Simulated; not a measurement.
# Sn4Ni4Th4, PBE: a self-consistent calculation at fixed positions

Program: an electronic-structure code (development build), plane waves with its own PAW datasets. The cell is strained, with displaced atoms. It was generated, and needn't be a real material.

## Input

Lengths are in Å, energies in eV and positions fractional. Keys for the starting density, mixing and convergence are left out.

```yaml
crystal:
  lattice:
    - [-6.73911, -0.088009, 0.155791]
    - [-0.155791, -0.026463, 6.48849]
    - [3.53546, 6.862245, -3.348603]
  atoms:
    - { symbol: Sn, position: [0.979296, 0.00038, 0.998013] }
    - { symbol: Sn, position: [0.499042, 0.490968, 0.001285] }
    - { symbol: Sn, position: [0.743103, 0.249872, 0.50879] }
    - { symbol: Sn, position: [0.27069, 0.748224, 0.502578] }
    - { symbol: Ni, position: [0.884143, 0.376973, 0.26651] }
    - { symbol: Ni, position: [0.354666, 0.871016, 0.239237] }
    - { symbol: Ni, position: [0.617668, 0.617994, 0.750184] }
    - { symbol: Ni, position: [0.126037, 0.127558, 0.754052] }
    - { symbol: Th, position: [0.763343, 0.761602, 0.517052] }
    - { symbol: Th, position: [0.255157, 0.264746, 0.513973] }
    - { symbol: Th, position: [0.015949, 0.500401, 0.013115] }
    - { symbol: Th, position: [0.496481, 0.998182, 0.998552] }
kpoints:
  mp_grid: { grid: [3, 3, 3], shift: [0.5, 0.5, 0.5] }
magnetization:
  spin_polarized: false
scf:
  occupations: { method: fermi_dirac }
  lower_state_search: "off"
hamiltonian:
  pseudopotentials: { kind: paw }
  xc: pbe
basis:
  ecutwfc: 420
```

## Result

- Free energy: -100397.9696 eV per cell, -8366.4975 eV per atom (its zero depends on the PAW datasets)
- Energy extrapolated to zero smearing: -100397.9445 eV per cell
- Valence electrons: 176
- k-points at the start of the run: 14
- Spin: not polarised

Electrons near each atom are the smooth valence density's integral over a sphere (radii in Å: Sn 1.40, Ni 1.38, Th 1.40). The spheres may overlap, only waves up to 11 Å⁻¹ are summed, and the values aren't ionic charges.

| Atom | Electrons |
|---|---|
| Sn 1 | 12.34 |
| Sn 2 | 12.33 |
| Sn 3 | 12.33 |
| Sn 4 | 12.34 |
| Ni 5 | 17.64 |
| Ni 6 | 17.63 |
| Ni 7 | 17.71 |
| Ni 8 | 17.70 |
| Th 9 | 8.52 |
| Th 10 | 8.56 |
| Th 11 | 8.55 |
| Th 12 | 8.53 |

Long-wave Fourier components of the smooth valence density, as its integral over the cell times exp(-iG·r), in electrons:

| h k l | d, Å | Re | Im |
|---|---|---|---|
| 0 0 1 | 6.803 | -0.08 | 2.20 |
| 1 0 -1 | 6.096 | 2.00 | 1.44 |
| 1 0 0 | 5.973 | -0.11 | -2.28 |
| 0 1 -1 | 5.869 | 1.15 | 0.41 |
| 0 1 0 | 5.837 | -1.42 | -0.87 |
| 1 1 -1 | 4.783 | 0.00 | 1.82 |
| 1 -1 0 | 4.564 | 0.13 | 2.18 |
| 1 1 -2 | 3.957 | 11.7 | 62.3 |
| 1 1 0 | 3.870 | 18.6 | -57.1 |
| 1 -1 -1 | 3.812 | 18.3 | -61.1 |
| 1 0 -2 | 3.807 | -0.60 | -0.43 |
| 1 -1 1 | 3.768 | 16.3 | 60.6 |
| 0 1 -2 | 3.729 | -2.85 | 1.32 |
| 1 0 1 | 3.717 | -2.16 | -4.47 |

This state isn't known to be the ground state.
